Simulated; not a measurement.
# BiN2Se2O6, r2SCAN: a self-consistent calculation at fixed positions

Program: an electronic-structure code (development build), plane waves with its own PAW datasets. The cell is a known structure type with other elements put in, then strained and with its atoms displaced. It was generated, and needn't be a real material.

## Input

Lengths are in Å, energies in eV and positions fractional. Keys for the starting density, mixing and convergence are left out.

```yaml
crystal:
  lattice:
    - [5.091919, 0.008736, -0.044774]
    - [-2.538394, 4.338116, 0.082913]
    - [-2.594487, 1.52281, 5.811728]
  atoms:
    - { symbol: Bi, position: [0.010963, 0.981392, 0.016171] }
    - { symbol: "N", position: [0.817238, 0.19493, 0.411844] }
    - { symbol: "N", position: [0.193636, 0.813528, 0.585972] }
    - { symbol: Se, position: [0.628457, 0.357487, 0.89311] }
    - { symbol: Se, position: [0.378205, 0.624868, 0.117299] }
    - { symbol: O, position: [0.756211, 0.26589, 0.771774] }
    - { symbol: O, position: [0.754578, 0.725055, 0.758047] }
    - { symbol: O, position: [0.29359, 0.262802, 0.774013] }
    - { symbol: O, position: [0.241289, 0.733326, 0.234866] }
    - { symbol: O, position: [0.708601, 0.744763, 0.221516] }
    - { symbol: O, position: [0.276755, 0.292413, 0.239493] }
kpoints:
  mp_grid: { grid: [4, 4, 3], shift: [0.5, 0.5, 0.0] }
magnetization:
  spin_polarized: false
scf:
  occupations: { method: fermi_dirac }
  lower_state_search: "off"
hamiltonian:
  pseudopotentials: { kind: paw }
  xc: r2scan
total_charge: 1
basis:
  ecutwfc: 500
```

## Result

- Free energy: -27522.4728 eV per cell, -2502.0430 eV per atom (its zero depends on the PAW datasets)
- Energy extrapolated to zero smearing: -27522.3224 eV per cell
- Valence electrons: 92
- k-points at the start of the run: 24
- Spin: not polarised

Electrons near each atom are the smooth valence density's integral over a sphere (radii in Å: Bi 1.40, N 1.02, Se 1.40, O 0.95). The spheres may overlap, only waves up to 11 Å⁻¹ are summed, and the values aren't ionic charges.

| Atom | Electrons |
|---|---|
| Bi 1 | 13.34 |
| N 2 | 3.99 |
| N 3 | 3.97 |
| Se 4 | 19.32 |
| Se 5 | 19.96 |
| O 6 | 6.03 |
| O 7 | 5.90 |
| O 8 | 6.13 |
| O 9 | 6.02 |
| O 10 | 6.28 |
| O 11 | 6.24 |

Long-wave Fourier components of the smooth valence density, as its integral over the cell times exp(-iG·r), in electrons:

| h k l | d, Å | Re | Im |
|---|---|---|---|
| 0 0 1 | 5.767 | 29.2 | -1.89 |
| 1 -1 -1 | 4.280 | -8.14 | -0.12 |
| 1 0 0 | 4.262 | -7.48 | -0.34 |
| 0 1 0 | 4.183 | -7.49 | 0.30 |
| 0 1 1 | 3.924 | 12.6 | 0.47 |
| 1 0 -1 | 3.923 | 11.5 | -0.04 |
| 1 -1 0 | 3.865 | 12.2 | -1.93 |
| 1 -1 -2 | 3.125 | -21.1 | 1.38 |
| 1 0 1 | 3.082 | -22.2 | 0.75 |
| 0 1 -1 | 3.022 | -21.4 | -0.58 |
| 0 0 2 | 2.883 | -11.6 | -1.64 |
| 0 1 2 | 2.743 | 31.8 | -0.88 |
| 1 0 -2 | 2.721 | 26.7 | 1.06 |
| 1 -1 1 | 2.678 | 27.9 | -3.22 |

This state isn't known to be the ground state.
